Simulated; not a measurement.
# Pd2Si2Th, r2SCAN: a self-consistent calculation at fixed positions

Program: an electronic-structure code (development build), plane waves with its own PAW datasets. The cell matches entry 1539346 of the Crystallography Open Database, at 0.983 times its volume per atom.

## Input

Lengths are in Å, energies in eV and positions fractional. Keys for the starting density, mixing and convergence are left out.

```yaml
crystal:
  lattice:
    - [-2.08161569, 2.08161569, 4.93184323]
    - [2.08161569, -2.08161569, 4.93184323]
    - [2.08161569, 2.08161569, -4.93184323]
  atoms:
    - { symbol: Pd, position: [0.75, 0.25, 0.5] }
    - { symbol: Pd, position: [0.25, 0.75, 0.5] }
    - { symbol: Si, position: [0.375, 0.375, 0.0] }
    - { symbol: Si, position: [0.625, 0.625, 0.0] }
    - { symbol: Th, position: [0.0, 0.0, 0.0] }
kpoints:
  mp_grid: { grid: [5, 5, 6], shift: [0.0, 0.0, 0.0] }
magnetization:
  spin_polarized: false
scf:
  occupations: { method: fermi_dirac }
  lower_state_search: "off"
hamiltonian:
  pseudopotentials: { kind: paw }
  xc: r2scan
basis:
  ecutwfc: 500
```

## Result

- Free energy: -28498.8623 eV per cell, -5699.7725 eV per atom (its zero depends on the PAW datasets)
- Energy extrapolated to zero smearing: -28498.8261 eV per cell
- Valence electrons: 56
- k-points at the start of the run: 48
- Spin: not polarised

Electrons near each atom are the smooth valence density's integral over a sphere (radii in Å: Pd 1.40, Si 1.40, Th 1.40). The spheres may overlap, only waves up to 11 Å⁻¹ are summed, and the values aren't ionic charges.

| Atom | Electrons |
|---|---|
| Pd 1 | 17.72 |
| Pd 2 | 17.72 |
| Si 3 | 3.81 |
| Si 4 | 3.81 |
| Th 5 | 8.50 |

Long-wave Fourier components of the smooth valence density, as its integral over the cell times exp(-iG·r), in electrons:

| h k l | d, Å | Re | Im |
|---|---|---|---|
| 1 1 -1 | 4.932 | -22.7 | 0.00 |
| 0 1 0 | 3.836 | 3.07 | 0.00 |
| 0 1 -1 | 3.836 | 3.07 | 0.00 |
| 1 0 0 | 3.836 | 3.07 | 0.00 |
| 1 0 -1 | 3.836 | 3.07 | 0.00 |
| 0 0 1 | 2.944 | -17.4 | 0.00 |
| 1 -1 0 | 2.944 | -17.4 | 0.00 |
| 2 1 -2 | 2.580 | 3.47 | 0.00 |
| 1 2 -2 | 2.580 | 3.47 | 0.00 |
| 1 2 -1 | 2.580 | 3.47 | 0.00 |
| 2 1 -1 | 2.580 | 3.47 | 0.00 |
| 2 0 -1 | 2.528 | 22.4 | 0.00 |
| 0 2 -1 | 2.528 | 22.4 | 0.00 |
| 1 1 0 | 2.528 | 22.4 | 0.00 |

This state isn't known to be the ground state.
